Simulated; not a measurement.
# Ge4Zr2, a composed functional: a self-consistent calculation at fixed positions

Program: an electronic-structure code (development build), plane waves with its own PAW datasets. The cell is a slab in vacuum. It was generated, and needn't be a real material.

## Input

Lengths are in Å, energies in eV and positions fractional. Keys for the starting density, mixing and convergence are left out.

```yaml
crystal:
  lattice:
    - [3.753182, 0.0, 0.0]
    - [0.108672, 15.443971, 0.0]
    - [0.0, 0.0, 12.280798]
  atoms:
    - { symbol: Ge, position: [0.963253, 0.35028, 0.113672] }
    - { symbol: Ge, position: [0.930077, 0.848143, 0.12834] }
    - { symbol: Zr, position: [0.455202, 0.479188, 0.080234] }
    - { symbol: Zr, position: [0.905551, 0.188773, 0.011099] }
    - { symbol: Ge, position: [0.959904, 0.633149, 0.024342] }
    - { symbol: Ge, position: [0.426481, 0.024398, 0.062477] }
kpoints:
  mp_grid: { grid: [5, 2, 1], shift: [0.5, 0.0, 0.0] }
magnetization:
  spin_polarized: false
scf:
  occupations: { method: methfessel_paxton, width: 0.0742 }
  lower_state_search: "off"
hamiltonian:
  pseudopotentials: { kind: paw }
  xc:
    exchange: { pbe: { weight: 1.0, kappa: 0.915, mu: 0.1459 } }
    correlation: { pbe: { weight: 1.0, beta: 0.0812 } }
basis:
  ecutwfc: 420
```

## Result

- Free energy: -25280.0975 eV per cell, -4213.3496 eV per atom (its zero depends on the PAW datasets)
- Energy extrapolated to zero smearing: -25280.0968 eV per cell
- Valence electrons: 80
- k-points at the start of the run: 6
- Spin: not polarised

Electrons near each atom are the smooth valence density's integral over a sphere (radii in Å: Ge 1.40, Zr 1.40). The spheres may overlap, only waves up to 11 Å⁻¹ are summed, and the values aren't ionic charges.

| Atom | Electrons |
|---|---|
| Ge 1 | 12.81 |
| Ge 2 | 12.23 |
| Zr 3 | 9.76 |
| Zr 4 | 9.70 |
| Ge 5 | 12.43 |
| Ge 6 | 12.39 |

Long-wave Fourier components of the smooth valence density, as its integral over the cell times exp(-iG·r), in electrons:

| h k l | d, Å | Re | Im |
|---|---|---|---|
| 0 1 0 | 15.444 | -2.93 | -4.00 |
| 0 0 1 | 12.281 | 67.0 | -32.3 |
| 0 1 1 | 9.612 | -2.78 | -3.22 |
| 0 1 -1 | 9.612 | -2.68 | -4.96 |
| 0 2 0 | 7.722 | 5.42 | 3.23 |
| 0 2 1 | 6.537 | 19.2 | -6.12 |
| 0 2 -1 | 6.537 | -8.47 | -0.36 |
| 0 0 2 | 6.140 | 37.1 | -47.3 |
| 0 1 2 | 5.706 | -3.04 | -2.29 |
| 0 1 -2 | 5.706 | -1.26 | -5.35 |
| 0 3 0 | 5.148 | 4.33 | 1.41 |
| 0 2 2 | 4.806 | 21.9 | -23.6 |
| 0 2 -2 | 4.806 | -12.4 | -11.1 |
| 0 3 1 | 4.748 | 2.83 | 1.58 |

This state isn't known to be the ground state.
